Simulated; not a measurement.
# Se8Cu4Y4, r2SCAN: a self-consistent calculation at fixed positions

Program: an electronic-structure code (development build), plane waves with its own PAW datasets. The cell is a known structure type with other elements put in, then strained and with its atoms displaced. It was generated, and needn't be a real material.

## Input

Lengths are in Å, energies in eV and positions fractional. Keys for the starting density, mixing and convergence are left out.

```yaml
crystal:
  lattice:
    - [6.755133, 0.014216, 0.088517]
    - [0.015778, 7.4753, 0.036593]
    - [-0.82557, 0.032708, 6.706514]
  atoms:
    - { symbol: Se, position: [0.099194, 0.360128, 0.277919] }
    - { symbol: Se, position: [0.900529, 0.88254, 0.219211] }
    - { symbol: Se, position: [0.899575, 0.610791, 0.723362] }
    - { symbol: Se, position: [0.098403, 0.133989, 0.791079] }
    - { symbol: Se, position: [0.576681, 0.285045, 0.989449] }
    - { symbol: Se, position: [0.44178, 0.775726, 0.505143] }
    - { symbol: Se, position: [0.425507, 0.73109, 0.006429] }
    - { symbol: Se, position: [0.54936, 0.235491, 0.501814] }
    - { symbol: Cu, position: [0.074226, 0.661538, 0.038932] }
    - { symbol: Cu, position: [0.935002, 0.144604, 0.464521] }
    - { symbol: Cu, position: [0.933567, 0.333554, 0.944315] }
    - { symbol: Cu, position: [0.082314, 0.835052, 0.536143] }
    - { symbol: "Y", position: [0.297143, 0.044692, 0.19062] }
    - { symbol: "Y", position: [0.683968, 0.551917, 0.304091] }
    - { symbol: "Y", position: [0.718124, 0.953772, 0.81173] }
    - { symbol: "Y", position: [0.308032, 0.432716, 0.696411] }
kpoints:
  mp_grid: { grid: [3, 3, 3], shift: [0.5, 0.0, 0.5] }
magnetization:
  spin_polarized: false
scf:
  occupations: { method: gaussian, width: 0.0114 }
  lower_state_search: "off"
hamiltonian:
  pseudopotentials: { kind: paw }
  xc: r2scan
basis:
  ecutwfc: 500
```

## Result

- Free energy: -85810.4559 eV per cell, -5363.1535 eV per atom (its zero depends on the PAW datasets)
- Energy extrapolated to zero smearing: -85810.4559 eV per cell
- Valence electrons: 248
- k-points at the start of the run: 14
- Spin: not polarised

Electrons near each atom are the smooth valence density's integral over a sphere (radii in Å: Se 1.40, Cu 1.40, Y 1.40). The spheres may overlap, only waves up to 11 Å⁻¹ are summed, and the values aren't ionic charges.

| Atom | Electrons |
|---|---|
| Se 1 | 15.23 |
| Se 2 | 15.27 |
| Se 3 | 15.23 |
| Se 4 | 15.40 |
| Se 5 | 15.22 |
| Se 6 | 15.20 |
| Se 7 | 15.21 |
| Se 8 | 15.22 |
| Cu 9 | 18.61 |
| Cu 10 | 18.62 |
| Cu 11 | 18.85 |
| Cu 12 | 18.57 |
| Y 13 | 8.76 |
| Y 14 | 8.74 |
| Y 15 | 8.72 |
| Y 16 | 8.83 |

Long-wave Fourier components of the smooth valence density, as the integral over the cell of the density times exp(-iG·r), in electrons:

| h k l | d, Å | Re | Im |
|---|---|---|---|
| 0 1 0 | 7.475 | 0.99 | -2.64 |
| 0 0 1 | 6.716 | 1.52 | 2.66 |
| 1 0 0 | 6.715 | 46.6 | -2.95 |
| 1 0 -1 | 5.032 | 5.16 | -0.22 |
| 0 1 1 | 5.021 | -20.8 | -4.68 |
| 1 1 0 | 5.009 | 18.4 | -3.13 |
| 1 -1 0 | 4.982 | -10.1 | 1.04 |
| 0 1 -1 | 4.971 | -30.1 | 3.12 |
| 1 0 1 | 4.509 | 0.82 | 2.76 |
| 1 -1 -1 | 4.181 | -24.4 | 6.15 |
| 1 1 -1 | 4.167 | -19.8 | 1.12 |
| 1 1 1 | 3.879 | -15.8 | -2.70 |
| 1 -1 1 | 3.844 | -20.6 | -1.84 |
| 0 2 0 | 3.737 | -54.0 | 3.18 |

This state isn't known to be the ground state.
